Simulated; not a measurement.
# Lu2Se2O4H4, r2SCAN with spin-orbit coupling: a self-consistent calculation at fixed positions

Program: an electronic-structure code (development build), plane waves with its own PAW datasets. The cell is a known structure type with other elements put in, then strained and with its atoms displaced. It was generated, and needn't be a real material.

## Input

Lengths are in Å, energies in eV and positions fractional. Keys for the starting density, mixing and convergence are left out.

```yaml
crystal:
  lattice:
    - [6.08762, -0.000239, 0.000139]
    - [-0.000136, 3.458034, 4.4e-05]
    - [-1.659952, 0.000144, 6.231968]
  atoms:
    - { symbol: Lu, position: [0.275622, 0.249901, 0.103128] }
    - { symbol: Lu, position: [0.718817, 0.75212, 0.898321] }
    - { symbol: Se, position: [0.224975, 0.759354, 0.421581] }
    - { symbol: Se, position: [0.770996, 0.247314, 0.577633] }
    - { symbol: O, position: [0.104044, 0.751979, 0.905036] }
    - { symbol: O, position: [0.890743, 0.250258, 0.087416] }
    - { symbol: H, position: [0.12908, 0.743633, 0.755378] }
    - { symbol: H, position: [0.86751, 0.251345, 0.239033] }
    - { symbol: O, position: [0.539159, 0.75544, 0.16449] }
    - { symbol: O, position: [0.457568, 0.251873, 0.840433] }
    - { symbol: H, position: [0.651118, 0.747122, 0.294822] }
    - { symbol: H, position: [0.352402, 0.25063, 0.702422] }
kpoints:
  mp_grid: { grid: [3, 5, 3], shift: [0.5, 0.5, 0.0] }
magnetization:
  noncollinear: true
  spin_orbit: true
scf:
  occupations: { method: fermi_dirac, width: 0.016 }
hamiltonian:
  pseudopotentials: { kind: paw_fr }
  xc: r2scan
basis:
  ecutwfc: 500
```

## Result

- Free energy: -42735.8751 eV per cell, -3561.3229 eV per atom (its zero depends on the PAW datasets)
- Energy extrapolated to zero smearing: -42735.8734 eV per cell
- Valence electrons: 110
- k-points at the start of the run: 23
- Spin: spinor wavefunctions, with every site's spin moment under 0.01 μB

Electrons near each atom are the smooth valence density's integral over a sphere (radii in Å: Lu 1.40, Se 1.40, O 0.95, H 0.66). The spheres may overlap, only waves up to 11 Å⁻¹ are summed, and the values aren't ionic charges.

| Atom | Electrons |
|---|---|
| Lu 1 | 23.07 |
| Lu 2 | 23.09 |
| Se 3 | 14.99 |
| Se 4 | 14.97 |
| O 5 | 5.92 |
| O 6 | 5.92 |
| H 7 | 0.94 |
| H 8 | 0.92 |
| O 9 | 5.98 |
| O 10 | 5.96 |
| H 11 | 1.15 |
| H 12 | 1.10 |

Long-wave Fourier components of the smooth valence density, as its integral over the cell times exp(-iG·r), in electrons:

| h k l | d, Å | Re | Im |
|---|---|---|---|
| 0 0 1 | 6.232 | 25.4 | -0.09 |
| 1 0 0 | 5.883 | -5.67 | -0.04 |
| 1 0 -1 | 4.963 | 22.0 | 0.31 |
| 1 0 1 | 3.816 | -33.8 | -0.13 |
| 0 1 0 | 3.458 | 1.28 | -0.02 |
| 0 0 2 | 3.116 | 19.9 | 0.25 |
| 1 0 -2 | 3.104 | 14.7 | 0.85 |
| 0 1 1 | 3.024 | -8.09 | -0.35 |
| 0 1 -1 | 3.024 | 7.20 | 0.13 |
| 1 -1 0 | 2.981 | 8.99 | 0.02 |
| 1 1 0 | 2.981 | -8.98 | -0.45 |
| 2 0 -1 | 2.971 | -6.62 | -0.59 |
| 2 0 0 | 2.941 | -43.1 | -1.42 |
| 1 -1 -1 | 2.837 | 34.0 | 1.21 |

A later search on this cell and these settings reached a state 1.8 meV per atom lower, so the state above isn't the ground state.
